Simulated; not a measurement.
# La2Se4V2O2, a composed functional: a self-consistent calculation at fixed positions

Program: an electronic-structure code (development build), plane waves with its own PAW datasets. The cell is strained, with displaced atoms. It was generated, and needn't be a real material.

## Input

Lengths are in Å, energies in eV and positions fractional. Keys for the starting density, mixing and convergence are left out.

```yaml
crystal:
  lattice:
    - [0.006, 3.913203, 0.002306]
    - [5.881231, -1.947559, -0.003355]
    - [0.031538, -0.004963, -8.469479]
  atoms:
    - { symbol: La, position: [0.250485, 0.444733, 0.794637] }
    - { symbol: La, position: [0.729572, 0.515644, 0.180617] }
    - { symbol: Se, position: [0.94312, 0.916459, 0.810411] }
    - { symbol: Se, position: [0.069525, 0.096501, 0.209918] }
    - { symbol: Se, position: [0.549846, 0.321011, 0.526671] }
    - { symbol: Se, position: [0.360604, 0.735594, 0.422621] }
    - { symbol: V, position: [0.514403, 0.985329, 0.03568] }
    - { symbol: V, position: [0.986616, 0.973016, 0.492989] }
    - { symbol: O, position: [0.684044, 0.308909, 0.946724] }
    - { symbol: O, position: [0.266369, 0.680665, 0.069384] }
kpoints:
  mp_grid: { grid: [5, 3, 2], shift: [0.5, 0.5, 0.0] }
magnetization:
  spin_polarized: false
scf:
  occupations: { method: cold, width: 0.2417 }
  lower_state_search: "off"
hamiltonian:
  pseudopotentials: { kind: paw }
  xc:
    exchange: { pbe: { weight: 1.0, kappa: 0.674, mu: 0.2127 } }
    correlation: pbe
basis:
  ecutwfc: 420
```

## Result

- Free energy: -41295.3534 eV per cell, -4129.5353 eV per atom (its zero depends on the PAW datasets)
- Energy extrapolated to zero smearing: -41295.3063 eV per cell
- Valence electrons: 124
- k-points at the start of the run: 16
- Spin: not polarised

Electrons near each atom are the smooth valence density's integral over a sphere (radii in Å: La 1.40, Se 1.40, V 1.40, O 0.95). The spheres may overlap, only waves up to 11 Å⁻¹ are summed, and the values aren't ionic charges.

| Atom | Electrons |
|---|---|
| La 1 | 8.19 |
| La 2 | 8.34 |
| Se 3 | 15.04 |
| Se 4 | 15.20 |
| Se 5 | 15.10 |
| Se 6 | 15.13 |
| V 7 | 12.49 |
| V 8 | 12.07 |
| O 9 | 5.69 |
| O 10 | 5.73 |

Long-wave Fourier components of the smooth valence density, as its integral over the cell times exp(-iG·r), in electrons:

| h k l | d, Å | Re | Im |
|---|---|---|---|
| 0 0 1 | 8.470 | -1.94 | -8.41 |
| 0 1 0 | 5.884 | 19.1 | 1.15 |
| 0 1 1 | 4.842 | 6.65 | -3.53 |
| 0 1 -1 | 4.823 | 3.63 | 1.91 |
| 0 0 2 | 4.235 | 16.0 | 3.42 |
| 1 0 0 | 3.717 | -0.19 | -5.28 |
| 1 -1 0 | 3.710 | 12.6 | -3.85 |
| 0 1 2 | 3.444 | -13.0 | 2.71 |
| 0 1 -2 | 3.430 | 13.0 | -1.01 |
| 1 0 1 | 3.404 | -3.43 | 8.55 |
| 1 0 -1 | 3.403 | 11.9 | 2.08 |
| 1 -1 -1 | 3.401 | -14.0 | -1.92 |
| 1 -1 1 | 3.395 | -7.26 | 11.1 |
| 0 2 0 | 2.942 | 8.21 | 11.3 |

This state isn't known to be the ground state.
